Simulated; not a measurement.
# CoIN3, LDA with spin-orbit coupling: a self-consistent calculation at fixed positions

Program: an electronic-structure code (development build), plane waves with its own PAW datasets. The cell is a known structure type with other elements put in, at an estimated volume. It was generated, and needn't be a real material.

## Input

Lengths are in Å, energies in eV and positions fractional. Keys for the starting density, mixing and convergence are left out.

```yaml
crystal:
  lattice:
    - [2.77939729, 3.07908877, 0.0]
    - [2.77939729, -3.07908877, 0.0]
    - [0.0, 0.0, -3.91532493]
  atoms:
    - { symbol: Co, position: [0.0, 0.0, 0.0], spin: 3, spin_axis: [0.67006, 0.74231, 0.0] }
    - { symbol: I, position: [0.5, 0.5, 0.5] }
    - { symbol: "N", position: [0.0, 0.0, 0.5] }
    - { symbol: "N", position: [0.5, 0.0, 0.0] }
    - { symbol: "N", position: [0.0, 0.5, 0.0] }
kpoints:
  mp_grid: { grid: [4, 4, 5], shift: [0.5, 0.5, 0.5] }
magnetization:
  noncollinear: true
  spin_orbit: true
scf:
  occupations: { method: gaussian, width: 0.1583 }
hamiltonian:
  pseudopotentials: { kind: paw_fr }
  xc: lda
basis:
  ecutwfc: 420
```

## Result

- Free energy: -13534.0949 eV per cell, -2706.8190 eV per atom (its zero depends on the PAW datasets)
- Energy extrapolated to zero smearing: -13534.0705 eV per cell
- Valence electrons: 49
- k-points at the start of the run: 24
- Spin: spinor wavefunctions
- Total spin moment of the cell: about (0.4, 3.2, 0.0) μB

Electrons near each atom are the smooth valence density's integral over a sphere (radii in Å: Co 1.39, I 1.40, N 1.02). The spheres may overlap, only waves up to 11 Å⁻¹ are summed, and the values aren't ionic charges. The spin moments are the program's own, under a smooth weight round each atom that overlaps its neighbours', so an atom can show some of a neighbour's spin and they needn't add up to the total.

| Atom | Electrons | Spin moment (x, y, z), μB |
|---|---|---|
| Co 1 | 17.11 | 0.13, 1.07, 0.00 |
| I 2 | 14.77 | 0.00, -0.03, 0.00 |
| N 3 | 4.47 | 0.09, 0.69, 0.00 |
| N 4 | 4.38 | 0.08, 0.76, 0.00 |
| N 5 | 4.38 | 0.10, 0.75, 0.00 |

Long-wave Fourier components of the smooth valence density, as its integral over the cell times exp(-iG·r), in electrons:

| h k l | d, Å | Re | Im |
|---|---|---|---|
| 0 1 0 | 4.126 | 5.75 | 0.00 |
| 1 0 0 | 4.126 | 5.75 | 0.00 |
| 0 0 1 | 3.915 | 5.73 | 0.00 |
| 1 -1 0 | 3.079 | 19.5 | 0.00 |
| 0 1 1 | 2.840 | 18.5 | 0.00 |
| 0 1 -1 | 2.840 | 18.5 | 0.00 |
| 1 0 1 | 2.840 | 18.5 | 0.00 |
| 1 0 -1 | 2.840 | 18.5 | 0.00 |
| 1 1 0 | 2.779 | 18.3 | 0.00 |
| 1 -1 1 | 2.420 | -4.91 | 0.00 |
| 1 -1 -1 | 2.420 | -4.91 | 0.00 |
| 1 1 1 | 2.266 | -4.20 | 0.00 |
| 1 1 -1 | 2.266 | -4.20 | 0.00 |
| 0 2 0 | 2.063 | 22.6 | 0.00 |

This state isn't known to be the ground state.
